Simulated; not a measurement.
# Al2Lu, r2SCAN: a self-consistent calculation at fixed positions

Program: an electronic-structure code (development build), plane waves with its own PAW datasets. The cell is a known structure type with other elements put in, then strained and with its atoms displaced. It was generated, and needn't be a real material.

## Input

Lengths are in Å, energies in eV and positions fractional. Keys for the starting density, mixing and convergence are left out.

```yaml
crystal:
  lattice:
    - [4.316508, 0.030001, 0.034299]
    - [-2.132272, 3.75161, -0.002904]
    - [0.032533, 0.015602, 4.109607]
  atoms:
    - { symbol: Al, position: [0.3139, 0.695272, 0.440468] }
    - { symbol: Al, position: [0.691428, 0.39746, 0.448842] }
    - { symbol: Lu, position: [0.982088, 0.952802, 0.037508] }
kpoints:
  mp_grid: { grid: [5, 5, 5], shift: [0.0, 0.0, 0.5] }
magnetization:
  spin_polarized: false
scf:
  occupations: { method: fermi_dirac }
  lower_state_search: "off"
hamiltonian:
  pseudopotentials: { kind: paw }
  xc: r2scan
basis:
  ecutwfc: 500
```

## Result

- Free energy: -15824.7594 eV per cell, -5274.9198 eV per atom (its zero depends on the PAW datasets)
- Energy extrapolated to zero smearing: -15824.7367 eV per cell
- Valence electrons: 31
- k-points at the start of the run: 63
- Spin: not polarised

Electrons near each atom are the smooth valence density's integral over a sphere (radii in Å: Al 1.40, Lu 1.40). The spheres may overlap, only waves up to 11 Å⁻¹ are summed, and the values aren't ionic charges.

| Atom | Electrons |
|---|---|
| Al 1 | 2.29 |
| Al 2 | 2.31 |
| Lu 3 | 22.84 |

Long-wave Fourier components of the smooth valence density, as its integral over the cell times exp(-iG·r), in electrons:

| h k l | d, Å | Re | Im |
|---|---|---|---|
| 0 0 1 | 4.109 | 17.0 | -5.63 |
| 1 0 0 | 3.767 | 18.3 | 2.19 |
| 0 1 0 | 3.766 | 17.1 | 6.05 |
| 1 -1 0 | 3.723 | 17.7 | -3.85 |
| 1 0 1 | 2.801 | 16.5 | -1.94 |
| 0 1 1 | 2.787 | 16.8 | 1.01 |
| 1 -1 1 | 2.773 | 15.1 | -6.40 |
| 0 1 -1 | 2.766 | 14.2 | 7.98 |
| 1 0 -1 | 2.753 | 15.4 | 5.45 |
| 1 -1 -1 | 2.745 | 16.5 | 0.82 |
| 1 1 0 | 2.183 | 12.3 | 5.50 |
| 2 -1 0 | 2.158 | 13.2 | -1.04 |
| 1 -2 0 | 2.157 | 11.8 | -6.35 |
| 0 0 2 | 2.055 | 11.4 | -5.90 |

This state isn't known to be the ground state.
